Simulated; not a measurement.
# Ni2SnMn, PBE with spin-orbit coupling: a self-consistent calculation at fixed positions

Program: an electronic-structure code (development build), plane waves with its own PAW datasets. The cell is a crystal's, with a point defect. It was generated, and needn't be a real material.

## Input

Lengths are in Å, energies in eV and positions fractional. Keys for the starting density, mixing and convergence are left out.

```yaml
crystal:
  lattice:
    - [-0.070929, 2.938509, 3.001637]
    - [2.915023, -0.061688, 2.992396]
    - [2.894254, 2.908499, -0.040919]
  atoms:
    - { symbol: Ni, position: [0.279638, 0.233901, 0.257085] }
    - { symbol: Ni, position: [0.742569, 0.740677, 0.764094] }
    - { symbol: Sn, position: [0.01824, 0.021977, 0.000543] }
    - { symbol: Mn, position: [0.481895, 0.520643, 0.501733] }
kpoints:
  mp_grid: { grid: [5, 5, 5], shift: [0.0, 0.0, 0.5] }
magnetization:
  noncollinear: true
  spin_orbit: true
scf:
  occupations: { method: gaussian, width: 0.08 }
hamiltonian:
  pseudopotentials: { kind: paw_fr }
  xc: pbe
basis:
  ecutwfc: 420
```

## Result

- Free energy: -21604.4988 eV per cell, -5401.1247 eV per atom (its zero depends on the PAW datasets)
- Energy extrapolated to zero smearing: -21604.4789 eV per cell
- Valence electrons: 65
- k-points at the start of the run: 63
- Spin: spinor wavefunctions, with every site's spin moment under 0.01 μB

Electrons near each atom are the smooth valence density's integral over a sphere (radii in Å: Ni 1.38, Sn 1.40, Mn 1.40). The spheres may overlap, only waves up to 11 Å⁻¹ are summed, and the values aren't ionic charges.

| Atom | Electrons |
|---|---|
| Ni 1 | 17.97 |
| Ni 2 | 17.95 |
| Sn 3 | 12.69 |
| Mn 4 | 14.68 |

Long-wave Fourier components of the smooth valence density, as its integral over the cell times exp(-iG·r), in electrons:

| h k l | d, Å | Re | Im |
|---|---|---|---|
| 1 0 0 | 3.472 | -5.52 | -2.10 |
| 0 1 0 | 3.458 | -1.54 | 0.25 |
| 0 0 1 | 3.424 | -1.54 | 0.05 |
| 1 1 1 | 3.362 | -0.39 | -2.10 |
| 1 1 0 | 3.017 | -8.85 | -2.51 |
| 1 0 1 | 2.953 | -8.47 | 3.81 |
| 0 1 1 | 2.939 | -8.88 | -2.96 |
| 1 0 -1 | 2.123 | 35.2 | 0.30 |
| 0 1 -1 | 2.122 | 35.1 | 1.52 |
| 1 -1 0 | 2.116 | 34.7 | -1.21 |
| 2 1 1 | 2.099 | 34.2 | -4.01 |
| 1 2 1 | 2.087 | 34.4 | -2.81 |
| 1 1 2 | 2.051 | 34.0 | -4.28 |
| 1 1 -1 | 1.820 | -4.58 | -1.27 |

A later search on this cell and these settings reached a state 312 meV per atom lower, so the state above isn't the ground state.
